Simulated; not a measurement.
# PbBr2F2, a composed functional: a self-consistent calculation at fixed positions

Program: an electronic-structure code (development build), plane waves with its own PAW datasets. The cell is a crystal's, with a point defect. It was generated, and needn't be a real material.

## Input

Lengths are in Å, energies in eV and positions fractional. Keys for the starting density, mixing and convergence are left out.

```yaml
crystal:
  lattice:
    - [4.213987, -0.02317, 0.000552]
    - [-0.02317, 4.225336, 0.003122]
    - [0.001003, 0.005669, 7.517532]
  atoms:
    - { symbol: Pb, position: [0.536905, 0.996386, 0.808651] }
    - { symbol: Br, position: [0.012114, 0.509144, 0.626471] }
    - { symbol: Br, position: [0.503943, 0.98512, 0.362526] }
    - { symbol: F, position: [0.51004, 0.520721, 0.978268] }
    - { symbol: F, position: [0.021883, 0.023309, 0.02821] }
kpoints:
  mp_grid: { grid: [4, 4, 3], shift: [0.5, 0.5, 0.0] }
magnetization:
  spin_polarized: false
scf:
  occupations: { method: methfessel_paxton, width: 0.0253 }
  lower_state_search: "off"
hamiltonian:
  pseudopotentials: { kind: paw }
  xc: { exchange: { rpw86: 0.8, b88: 0.2 }, correlation: pbe }
basis:
  ecutwfc: 420
```

## Result

- Free energy: -19235.5641 eV per cell, -3847.1128 eV per atom (its zero depends on the PAW datasets)
- Energy extrapolated to zero smearing: -19235.5642 eV per cell
- Valence electrons: 42
- k-points at the start of the run: 24
- Spin: not polarised

Electrons near each atom are the smooth valence density's integral over a sphere (radii in Å: Pb 1.40, Br 1.40, F 0.96). The spheres may overlap, only waves up to 11 Å⁻¹ are summed, and the values aren't ionic charges.

| Atom | Electrons |
|---|---|
| Pb 1 | 11.65 |
| Br 2 | 5.88 |
| Br 3 | 5.68 |
| F 4 | 6.58 |
| F 5 | 6.52 |

Long-wave Fourier components of the smooth valence density, as its integral over the cell times exp(-iG·r), in electrons:

| h k l | d, Å | Re | Im |
|---|---|---|---|
| 0 0 1 | 7.518 | 9.78 | 10.7 |
| 0 1 0 | 4.225 | 9.43 | 0.78 |
| 1 0 0 | 4.214 | -9.31 | 1.52 |
| 0 0 2 | 3.759 | 4.22 | 5.31 |
| 0 1 1 | 3.686 | 2.88 | 0.46 |
| 0 1 -1 | 3.681 | 3.53 | -1.22 |
| 1 0 1 | 3.676 | -5.06 | -3.93 |
| 1 0 -1 | 3.675 | -1.44 | 4.75 |
| 1 -1 0 | 3.000 | -1.77 | 2.65 |
| 1 1 0 | 2.967 | -2.03 | -0.86 |
| 0 1 2 | 2.810 | -6.24 | 6.02 |
| 0 1 -2 | 2.806 | -4.99 | -6.45 |
| 1 0 2 | 2.805 | 3.53 | -14.1 |
| 1 0 -2 | 2.805 | 6.80 | 11.0 |

This state isn't known to be the ground state.
